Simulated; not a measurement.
# Ge2Nd2Co2, r2SCAN: a self-consistent calculation at fixed positions

Program: an electronic-structure code (development build), plane waves with its own PAW datasets. The cell is strained, with displaced atoms. It was generated, and needn't be a real material.

## Input

Lengths are in Å, energies in eV and positions fractional. Keys for the starting density, mixing and convergence are left out.

```yaml
crystal:
  lattice:
    - [4.202838, -0.056105, -0.053777]
    - [-0.056105, 4.172564, -0.003858]
    - [-0.088134, -0.006323, 6.921867]
  atoms:
    - { symbol: Ge, position: [0.004409, 0.492999, 0.829824] }
    - { symbol: Ge, position: [0.486052, 0.003098, 0.172775] }
    - { symbol: Nd, position: [0.023028, 0.499876, 0.286453] }
    - { symbol: Nd, position: [0.498263, 0.966825, 0.691532] }
    - { symbol: Co, position: [0.983279, 0.992012, 0.988036] }
    - { symbol: Co, position: [0.515272, 0.472539, 0.997693] }
kpoints:
  mp_grid: { grid: [4, 4, 3], shift: [0.0, 0.0, 0.0] }
magnetization:
  spin_polarized: false
scf:
  occupations: { method: fermi_dirac }
  lower_state_search: standard
hamiltonian:
  pseudopotentials: { kind: paw }
  xc: r2scan
basis:
  ecutwfc: 500
```

## Result

- Free energy: -33556.7250 eV per cell, -5592.7875 eV per atom (its zero depends on the PAW datasets)
- Energy extrapolated to zero smearing: -33556.3233 eV per cell
- Valence electrons: 90
- k-points at the start of the run: 26
- Spin: not polarised

Electrons near each atom are the smooth valence density's integral over a sphere (radii in Å: Ge 1.40, Nd 1.40, Co 1.39). The spheres may overlap, only waves up to 11 Å⁻¹ are summed, and the values aren't ionic charges.

| Atom | Electrons |
|---|---|
| Ge 1 | 13.33 |
| Ge 2 | 13.30 |
| Nd 3 | 11.58 |
| Nd 4 | 11.55 |
| Co 5 | 16.95 |
| Co 6 | 16.96 |

Long-wave Fourier components of the smooth valence density, as its integral over the cell times exp(-iG·r), in electrons:

| h k l | d, Å | Re | Im |
|---|---|---|---|
| 0 0 1 | 6.920 | 37.3 | 0.85 |
| 1 0 0 | 4.201 | -0.07 | 0.18 |
| 0 1 0 | 4.171 | 0.00 | -0.59 |
| 1 0 -1 | 3.632 | 2.97 | -1.94 |
| 0 1 -1 | 3.576 | 0.35 | 0.33 |
| 0 1 1 | 3.569 | -2.33 | -5.52 |
| 1 0 1 | 3.551 | -0.56 | 7.02 |
| 0 0 2 | 3.460 | 2.31 | 0.82 |
| 1 -1 0 | 3.001 | -7.32 | -0.81 |
| 1 1 0 | 2.921 | -6.64 | 1.62 |
| 1 -1 -1 | 2.770 | 20.2 | -4.70 |
| 1 -1 1 | 2.736 | 16.6 | -1.88 |
| 1 1 -1 | 2.710 | 17.1 | 1.28 |
| 1 0 -2 | 2.705 | -0.37 | -19.0 |

This state isn't known to be the ground state.
